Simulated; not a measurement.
# Si4H4Ge4Ca4As, r2SCAN: a self-consistent calculation at fixed positions

Program: an electronic-structure code (development build), plane waves with its own PAW datasets. The cell is a crystal's, with a point defect. It was generated, and needn't be a real material.

## Input

Lengths are in Å, energies in eV and positions fractional. Keys for the starting density, mixing and convergence are left out.

```yaml
crystal:
  lattice:
    - [4.355753, 0.003996, -5.034596]
    - [-4.396537, 7.402341, -0.041258]
    - [2.132173, 3.635468, 4.992076]
  atoms:
    - { symbol: Si, position: [0.060919, 0.380946, 0.614819] }
    - { symbol: Si, position: [0.057229, 0.854999, 0.617457] }
    - { symbol: Si, position: [0.548027, 0.589995, 0.119211] }
    - { symbol: Si, position: [0.548224, 0.111287, 0.135878] }
    - { symbol: H, position: [0.38152, 0.526815, 0.274202] }
    - { symbol: H, position: [0.384728, 0.017905, 0.29676] }
    - { symbol: H, position: [0.864393, 0.269701, 0.803838] }
    - { symbol: H, position: [0.879175, 0.780544, 0.826766] }
    - { symbol: Ge, position: [0.429541, 0.891234, 0.873363] }
    - { symbol: Ge, position: [0.475569, 0.400733, 0.920019] }
    - { symbol: Ge, position: [0.959279, 0.130793, 0.386163] }
    - { symbol: Ge, position: [0.93342, 0.632853, 0.37485] }
    - { symbol: Ca, position: [0.00398, 0.01074, 0.97857] }
    - { symbol: Ca, position: [0.989186, 0.517966, 0.956537] }
    - { symbol: Ca, position: [0.499549, 0.745394, 0.482277] }
    - { symbol: Ca, position: [0.495084, 0.249604, 0.499241] }
    - { symbol: As, position: [0.696627, 0.229884, 0.901892] }
kpoints:
  mp_grid: { grid: [3, 3, 3], shift: [0.5, 0.0, 0.5] }
magnetization:
  spin_polarized: false
scf:
  occupations: { method: fermi_dirac }
  lower_state_search: "off"
hamiltonian:
  pseudopotentials: { kind: paw }
  xc: r2scan
total_charge: -1
basis:
  ecutwfc: 500
```

## Result

- Free energy: -31971.6127 eV per cell, -1880.6831 eV per atom (its zero depends on the PAW datasets)
- Energy extrapolated to zero smearing: -31971.5042 eV per cell
- Valence electrons: 132
- k-points at the start of the run: 14
- Spin: not polarised

Electrons near each atom are the smooth valence density's integral over a sphere (radii in Å: Si 1.40, H 0.66, Ge 1.40, Ca 1.40, As 1.40). The spheres may overlap, only waves up to 11 Å⁻¹ are summed, and the values aren't ionic charges.

| Atom | Electrons |
|---|---|
| Si 1 | 3.20 |
| Si 2 | 3.29 |
| Si 3 | 3.55 |
| Si 4 | 4.10 |
| H 5 | 0.69 |
| H 6 | 0.69 |
| H 7 | 0.83 |
| H 8 | 0.64 |
| Ge 9 | 12.95 |
| Ge 10 | 13.22 |
| Ge 11 | 12.90 |
| Ge 12 | 13.02 |
| Ca 13 | 8.40 |
| Ca 14 | 8.53 |
| Ca 15 | 8.34 |
| Ca 16 | 8.58 |
| As 17 | 15.26 |

Long-wave Fourier components of the smooth valence density, as its integral over the cell times exp(-iG·r), in electrons:

| h k l | d, Å | Re | Im |
|---|---|---|---|
| 0 1 0 | 7.939 | 0.60 | -12.8 |
| 1 0 0 | 6.010 | -4.74 | 13.5 |
| 0 0 1 | 5.944 | 12.1 | 7.68 |
| 1 -1 0 | 5.485 | -11.6 | -7.84 |
| 0 1 1 | 5.337 | 5.27 | -8.66 |
| 1 -1 -1 | 5.261 | -12.2 | 6.91 |
| 1 0 -1 | 5.023 | -17.0 | 21.1 |
| 0 1 -1 | 4.335 | -6.71 | -12.0 |
| 1 1 0 | 4.309 | 13.4 | 1.97 |
| 0 2 0 | 3.970 | -6.92 | -6.31 |
| 1 -2 -1 | 3.942 | -11.5 | -8.57 |
| 1 -2 0 | 3.765 | 1.33 | 20.3 |
| 1 0 1 | 3.718 | -10.3 | -16.3 |
| 0 2 1 | 3.685 | -8.31 | 21.2 |

This state isn't known to be the ground state.
